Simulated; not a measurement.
# Fe2Pt4H2, PBE: a self-consistent calculation at fixed positions

Program: an electronic-structure code (development build), plane waves with its own PAW datasets. The cell is a known structure type with other elements put in, at an estimated volume. It was generated, and needn't be a real material.

## Input

Lengths are in Å, energies in eV and positions fractional. Keys for the starting density, mixing and convergence are left out.

```yaml
crystal:
  lattice:
    - [-4.32250391, 0.0, 0.0]
    - [0.0, 0.0, 3.41779317]
    - [0.0, 6.9249407, 1.70889708]
  atoms:
    - { symbol: Fe, position: [0.75, 0.19, 0.62], spin: 4.0 }
    - { symbol: Fe, position: [0.25, 0.81, 0.38], spin: -4.0 }
    - { symbol: Pt, position: [0.75, 0.81, 0.38] }
    - { symbol: Pt, position: [0.25, 0.19, 0.62] }
    - { symbol: Pt, position: [0.75, 0.577, 0.846] }
    - { symbol: Pt, position: [0.25, 0.423, 0.154] }
    - { symbol: H, position: [0.0, 0.0, 0.0] }
    - { symbol: H, position: [0.5, 0.0, 0.0] }
kpoints:
  mp_grid: { grid: [4, 5, 3], shift: [0.5, 0.0, 0.0] }
magnetization:
  spin_polarized: true
scf:
  occupations: { method: gaussian, width: 0.0123 }
hamiltonian:
  pseudopotentials: { kind: paw }
  xc: pbe
basis:
  ecutwfc: 420
```

## Result

- Free energy: -59077.2316 eV per cell, -7384.6539 eV per atom (its zero depends on the PAW datasets)
- Energy extrapolated to zero smearing: -59077.2311 eV per cell
- Valence electrons: 106
- k-points at the start of the run: 16
- Spin: collinear
- Total spin moment of the cell: about 0.0 μB

Electrons near each atom are the smooth valence density's integral over a sphere (radii in Å: Fe 1.40, Pt 1.40, H 0.66). The spheres may overlap, only waves up to 11 Å⁻¹ are summed, and the values aren't ionic charges. The spin moments are the program's own, from other spheres that don't overlap.

| Atom | Electrons | Spin moment, μB |
|---|---|---|
| Fe 1 | 17.10 | 2.25 |
| Fe 2 | 17.10 | -2.25 |
| Pt 3 | 17.41 | -0.12 |
| Pt 4 | 17.41 | 0.12 |
| Pt 5 | 16.95 | 0.19 |
| Pt 6 | 16.95 | -0.19 |
| H 7 | 0.50 | 0.00 |
| H 8 | 0.50 | 0.00 |

Long-wave Fourier components of the smooth valence density, as its integral over the cell times exp(-iG·r), in electrons:

| h k l | d, Å | Re | Im |
|---|---|---|---|
| 0 0 1 | 6.925 | -25.1 | 0.00 |
| 1 0 1 | 3.667 | -20.8 | 0.00 |
| 1 0 -1 | 3.667 | 20.8 | 0.00 |
| 0 0 2 | 3.462 | -4.25 | 0.00 |
| 0 1 0 | 3.318 | -2.08 | 0.00 |
| 0 1 1 | 3.318 | -2.08 | 0.00 |
| 0 1 2 | 2.747 | -38.6 | 0.00 |
| 0 1 -1 | 2.747 | -38.7 | 0.00 |
| 1 0 2 | 2.702 | -16.2 | 0.00 |
| 1 0 -2 | 2.702 | 16.2 | 0.00 |
| 1 1 0 | 2.632 | -6.91 | 0.00 |
| 1 1 1 | 2.632 | 6.91 | 0.00 |
| 1 -1 0 | 2.632 | 6.91 | 0.00 |
| 1 -1 -1 | 2.632 | -6.91 | 0.00 |

This state isn't known to be the ground state.
